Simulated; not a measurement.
# RuMn, PBE: a self-consistent calculation at fixed positions

Program: an electronic-structure code (development build), plane waves with its own PAW datasets. The cell is a known structure type with other elements put in, then strained and with its atoms displaced. It was generated, and needn't be a real material.

## Input

Lengths are in Å, energies in eV and positions fractional. Keys for the starting density, mixing and convergence are left out.

```yaml
crystal:
  lattice:
    - [2.977218, -0.023082, -0.003684]
    - [-0.023082, 2.960323, 0.053916]
    - [-0.003744, 0.054787, 2.973704]
  atoms:
    - { symbol: Ru, position: [0.949962, 0.004648, 0.996876] }
    - { symbol: Mn, position: [0.455034, 0.473723, 0.47536] }
kpoints:
  mp_grid: { grid: [6, 6, 6], shift: [0.0, 0.0, 0.5] }
magnetization:
  spin_polarized: false
scf:
  occupations: { method: fermi_dirac }
  lower_state_search: "off"
hamiltonian:
  pseudopotentials: { kind: paw }
  xc: pbe
basis:
  ecutwfc: 420
```

## Result

- Free energy: -9776.8154 eV per cell, -4888.4077 eV per atom (its zero depends on the PAW datasets)
- Energy extrapolated to zero smearing: -9776.7349 eV per cell
- Valence electrons: 31
- k-points at the start of the run: 108
- Spin: not polarised

Electrons near each atom are the smooth valence density's integral over a sphere (radii in Å: Ru 1.40, Mn 1.40). The spheres may overlap, only waves up to 11 Å⁻¹ are summed, and the values aren't ionic charges.

| Atom | Electrons |
|---|---|
| Ru 1 | 15.31 |
| Mn 2 | 14.91 |

Long-wave Fourier components of the smooth valence density, as its integral over the cell times exp(-iG·r), in electrons:

| h k l | d, Å | Re | Im |
|---|---|---|---|
| 1 0 0 | 2.977 | -0.85 | 0.07 |
| 0 0 1 | 2.972 | -0.68 | -1.43 |
| 0 1 0 | 2.959 | -0.67 | -2.00 |
| 0 1 1 | 2.136 | 13.9 | 2.44 |
| 1 -1 0 | 2.115 | 13.7 | 3.03 |
| 1 0 -1 | 2.106 | 13.7 | 2.80 |
| 1 0 1 | 2.101 | 12.9 | 5.34 |
| 1 1 0 | 2.082 | 12.8 | 5.07 |
| 0 1 -1 | 2.059 | 13.6 | -0.21 |
| 1 -1 -1 | 1.746 | -2.15 | 1.65 |
| 1 1 1 | 1.725 | -1.04 | -2.25 |
| 1 -1 1 | 1.701 | -2.01 | -0.17 |
| 1 1 -1 | 1.686 | -1.85 | -0.68 |
| 2 0 0 | 1.488 | 6.73 | 4.49 |

This state isn't known to be the ground state.
